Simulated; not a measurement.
# F6Rb2Y, PBE: a self-consistent calculation at fixed positions

Program: an electronic-structure code (development build), plane waves with its own PAW datasets. The cell is a known structure type with other elements put in, then strained and with its atoms displaced. It was generated, and needn't be a real material.

## Input

Lengths are in Å, energies in eV and positions fractional. Keys for the starting density, mixing and convergence are left out.

```yaml
crystal:
  lattice:
    - [6.145773, -0.075288, -0.043339]
    - [-3.138088, 5.648752, -0.107474]
    - [-0.033911, -0.116683, 4.782177]
  atoms:
    - { symbol: F, position: [0.169827, 0.853261, 0.226516] }
    - { symbol: F, position: [0.172521, 0.299428, 0.221687] }
    - { symbol: F, position: [0.658748, 0.808149, 0.193132] }
    - { symbol: F, position: [0.83806, 0.163729, 0.763485] }
    - { symbol: F, position: [0.365877, 0.171879, 0.83392] }
    - { symbol: F, position: [0.835948, 0.669267, 0.787547] }
    - { symbol: Rb, position: [0.340559, 0.665774, 0.719605] }
    - { symbol: Rb, position: [0.660541, 0.329148, 0.307238] }
    - { symbol: "Y", position: [0.98184, 0.974703, 0.024573] }
kpoints:
  mp_grid: { grid: [4, 3, 4], shift: [0.0, 0.0, 0.0] }
magnetization:
  spin_polarized: false
scf:
  occupations: { method: fermi_dirac }
  lower_state_search: "off"
hamiltonian:
  pseudopotentials: { kind: paw }
  xc: pbe
basis:
  ecutwfc: 420
```

## Result

- Free energy: -15242.6995 eV per cell, -1693.6333 eV per atom (its zero depends on the PAW datasets)
- Energy extrapolated to zero smearing: -15242.5419 eV per cell
- Valence electrons: 71
- k-points at the start of the run: 26
- Spin: not polarised

Electrons near each atom are the smooth valence density's integral over a sphere (radii in Å: F 0.96, Rb 1.40, Y 1.40). The spheres may overlap, only waves up to 11 Å⁻¹ are summed, and the values aren't ionic charges.

| Atom | Electrons |
|---|---|
| F 1 | 6.73 |
| F 2 | 6.69 |
| F 3 | 6.75 |
| F 4 | 6.62 |
| F 5 | 6.59 |
| F 6 | 6.70 |
| Rb 7 | 7.45 |
| Rb 8 | 7.46 |
| Y 9 | 9.75 |

Long-wave Fourier components of the smooth valence density, as its integral over the cell times exp(-iG·r), in electrons:

| h k l | d, Å | Re | Im |
|---|---|---|---|
| 0 1 0 | 5.605 | 9.16 | 0.67 |
| 1 -1 0 | 5.444 | 10.2 | -2.29 |
| 1 0 0 | 5.333 | 6.05 | 1.27 |
| 0 0 1 | 4.778 | 13.9 | -1.42 |
| 0 1 -1 | 3.725 | 9.33 | 3.98 |
| 1 0 -1 | 3.623 | 10.0 | 0.45 |
| 1 -1 1 | 3.609 | 9.95 | -5.50 |
| 1 -1 -1 | 3.574 | 11.4 | 2.46 |
| 0 1 1 | 3.553 | 10.0 | -0.80 |
| 1 0 1 | 3.497 | 2.66 | -1.49 |
| 1 -2 0 | 3.228 | 3.81 | -2.26 |
| 1 1 0 | 3.159 | 3.29 | 0.08 |
| 2 -1 0 | 3.072 | 3.10 | 0.84 |
| 0 2 0 | 2.803 | -17.2 | -0.40 |

This state isn't known to be the ground state.
